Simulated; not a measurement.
# NiMnVCu, PBE: a self-consistent calculation at fixed positions

Program: an electronic-structure code (development build), plane waves with its own PAW datasets. The cell is a known structure type with other elements put in, at an estimated volume, with no exact symmetry. It was generated, and needn't be a real material.

## Input

Lengths are in Å, energies in eV and positions fractional. Keys for the starting density, mixing and convergence are left out.

```yaml
crystal:
  lattice:
    - [3.83657006, 0.09376653, 0.00421831]
    - [-0.01736452, 3.78386521, -0.04189853]
    - [-0.11028817, -0.09753378, 3.76909939]
  atoms:
    - { symbol: Ni, position: [0.998496619, 0.020382797, 0.996310894], spin: 1.74, spin_axis: [-0.29382, -0.91297, -0.28311] }
    - { symbol: Mn, position: [0.009968474, 0.494664415, 0.509352037], spin: 3.92, spin_axis: [0.50483, 0.42581, 0.75089] }
    - { symbol: V, position: [0.495473479, 0.998831578, 0.514022984] }
    - { symbol: Cu, position: [0.474673384, 0.475380658, 0.978350614] }
kpoints:
  mp_grid: { grid: [5, 5, 5], shift: [0.0, 0.0, 0.5] }
magnetization:
  noncollinear: true
  spin_orbit: false
scf:
  occupations: { method: fermi_dirac }
hamiltonian:
  pseudopotentials: { kind: paw }
  xc: pbe
basis:
  ecutwfc: 420
```

## Result

The moments were held by a constraint that the input above leaves out: spin_locking {"lock_directions": true}.

- Free energy: -19275.8629 eV per cell, -4818.9657 eV per atom (its zero depends on the PAW datasets)
- Energy extrapolated to zero smearing: -19275.8140 eV per cell
- Valence electrons: 65
- k-points at the start of the run: 63
- Spin: spinor wavefunctions
- Total spin moment of the cell: about (0.5, 0.4, 0.7) μB

Electrons near each atom are the smooth valence density's integral over a sphere (radii in Å: Ni 1.38, Mn 1.40, V 1.40, Cu 1.40). The spheres may overlap, only waves up to 11 Å⁻¹ are summed, and the values aren't ionic charges. The spin moments are the program's own, under a smooth weight round each atom that overlaps its neighbours', so an atom can show some of a neighbour's spin and they needn't add up to the total.

| Atom | Electrons | Spin moment (x, y, z), μB |
|---|---|---|
| Ni 1 | 17.68 | -0.01, -0.01, -0.01 |
| Mn 2 | 14.42 | 1.42, 1.20, 2.11 |
| V 3 | 12.14 | -0.84, -0.71, -1.26 |
| Cu 4 | 18.77 | -0.04, -0.03, -0.05 |

Long-wave Fourier components of the smooth valence density, as its integral over the cell times exp(-iG·r), in electrons:

| h k l | d, Å | Re | Im |
|---|---|---|---|
| 1 0 0 | 3.836 | 1.35 | -3.43 |
| 0 1 0 | 3.781 | -2.97 | -4.71 |
| 0 0 1 | 3.768 | 9.43 | 4.06 |
| 1 0 -1 | 2.726 | -3.01 | 0.46 |
| 0 1 -1 | 2.719 | 0.92 | -2.04 |
| 1 1 0 | 2.718 | 8.64 | 2.77 |
| 1 -1 0 | 2.668 | 9.30 | 2.58 |
| 1 0 1 | 2.651 | -2.29 | -2.85 |
| 0 1 1 | 2.622 | 1.59 | -4.86 |
| 1 1 -1 | 2.254 | 38.3 | 1.61 |
| 1 -1 1 | 2.183 | 37.3 | 1.81 |
| 1 -1 -1 | 2.171 | 37.2 | 0.06 |
| 1 1 1 | 2.158 | 36.0 | 3.12 |
| 2 0 0 | 1.918 | 32.9 | 3.03 |
